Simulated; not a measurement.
# ThAg2, r2SCAN: a self-consistent calculation at fixed positions

Program: an electronic-structure code (development build), plane waves with its own PAW datasets. The cell is strained, with displaced atoms. It was generated, and needn't be a real material.

## Input

Lengths are in Å, energies in eV and positions fractional. Keys for the starting density, mixing and convergence are left out.

```yaml
crystal:
  lattice:
    - [2.555283, 4.339833, -0.058238]
    - [-2.466857, 4.28878, -0.100752]
    - [0.029479, -0.06365, 3.414475]
  atoms:
    - { symbol: Th, position: [0.959412, 0.018259, 0.982723] }
    - { symbol: Ag, position: [0.351562, 0.329788, 0.449103] }
    - { symbol: Ag, position: [0.707847, 0.666165, 0.532081] }
kpoints:
  mp_grid: { grid: [4, 4, 5], shift: [0.5, 0.0, 0.5] }
magnetization:
  spin_polarized: false
scf:
  occupations: { method: fermi_dirac }
  lower_state_search: "off"
hamiltonian:
  pseudopotentials: { kind: paw }
  xc: r2scan
basis:
  ecutwfc: 500
```

## Result

- Free energy: -28452.6052 eV per cell, -9484.2017 eV per atom (its zero depends on the PAW datasets)
- Energy extrapolated to zero smearing: -28452.5780 eV per cell
- Valence electrons: 50
- k-points at the start of the run: 40
- Spin: not polarised

Electrons near each atom are the smooth valence density's integral over a sphere (radii in Å: Th 1.40, Ag 1.40). The spheres may overlap, only waves up to 11 Å⁻¹ are summed, and the values aren't ionic charges.

| Atom | Electrons |
|---|---|
| Th 1 | 8.48 |
| Ag 2 | 18.11 |
| Ag 3 | 18.14 |

Long-wave Fourier components of the smooth valence density, as the integral over the cell of the density times exp(-iG·r), in electrons:

| h k l | d, Å | Re | Im |
|---|---|---|---|
| 1 0 0 | 4.379 | -6.82 | 4.24 |
| 1 1 0 | 4.311 | -10.8 | 3.99 |
| 0 1 0 | 4.300 | -8.62 | -0.96 |
| 0 0 1 | 3.412 | -22.0 | -1.07 |
| 1 1 -1 | 2.726 | 10.6 | -1.75 |
| 0 1 -1 | 2.718 | 19.1 | -1.38 |
| 1 0 -1 | 2.696 | 17.5 | -3.30 |
| 1 0 1 | 2.687 | 6.97 | 0.44 |
| 0 1 1 | 2.630 | 8.32 | 0.40 |
| 1 1 1 | 2.628 | 19.7 | -1.35 |
| 2 1 0 | 2.517 | 22.4 | -6.62 |
| 1 -1 0 | 2.510 | 23.5 | -3.39 |
| 1 2 0 | 2.472 | 23.4 | -3.36 |
| 2 0 0 | 2.189 | -9.35 | 5.06 |

This state isn't known to be the ground state.
